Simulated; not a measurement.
# SH2, r2SCAN: a self-consistent calculation at fixed positions

Program: an electronic-structure code (development build), plane waves with its own PAW datasets. The system is an isolated atom, molecule or cluster in a periodic box.

## Input

Lengths are in Å, energies in eV and positions fractional. Keys for the starting density, mixing and convergence are left out.

```yaml
crystal:
  lattice:
    - [10.401311, 0.0, 0.0]
    - [0.0, 11.302745, 0.0]
    - [0.0, 0.0, 10.501241]
  atoms:
    - { symbol: S, position: [0.454592014, 0.447927377, 0.549733884] }
    - { symbol: H, position: [0.545407986, 0.418336704, 0.450266116] }
    - { symbol: H, position: [0.46879348, 0.581663296, 0.534543993] }
kpoints:
  mp_grid: { grid: [1, 1, 1], shift: [0.0, 0.0, 0.0] }
magnetization:
  spin_polarized: false
scf:
  occupations: { method: gaussian, width: 0.0617 }
  lower_state_search: "off"
hamiltonian:
  pseudopotentials: { kind: paw }
  xc: r2scan
basis:
  ecutwfc: 500
```

## Result

- Free energy: -937.5139 eV per cell, -312.5046 eV per atom (its zero depends on the PAW datasets)
- Energy extrapolated to zero smearing: -937.5139 eV per cell
- Valence electrons: 8
- k-points at the start of the run: 1
- Spin: not polarised

Electrons near each atom are the smooth valence density's integral over a sphere (radii in Å: S 1.32, H 0.66). The spheres may overlap, only waves up to 11 Å⁻¹ are summed, and the values aren't ionic charges.

| Atom | Electrons |
|---|---|
| S 1 | 5.36 |
| H 2 | 0.66 |
| H 3 | 0.61 |

Long-wave Fourier components of the smooth valence density, as its integral over the cell times exp(-iG·r), in electrons:

| h k l | d, Å | Re | Im |
|---|---|---|---|
| 0 1 0 | 11.303 | -7.07 | -1.88 |
| 0 0 1 | 10.501 | -7.14 | 1.69 |
| 1 0 0 | 10.401 | -7.18 | -1.54 |
| 0 1 1 | 7.693 | 6.66 | 0.14 |
| 0 1 -1 | 7.693 | 5.97 | 3.16 |
| 1 1 0 | 7.654 | 6.04 | 3.03 |
| 1 -1 0 | 7.654 | 6.66 | -0.28 |
| 1 0 1 | 7.390 | 6.90 | -0.14 |
| 1 0 -1 | 7.390 | 5.93 | 2.90 |
| 1 1 1 | 6.185 | -6.13 | -1.47 |
| 1 1 -1 | 6.185 | -4.68 | -3.90 |
| 1 -1 1 | 6.185 | -6.07 | 1.71 |
| 1 -1 -1 | 6.185 | -5.81 | -1.28 |
| 0 2 0 | 5.651 | 4.77 | 2.97 |

This state isn't known to be the ground state.
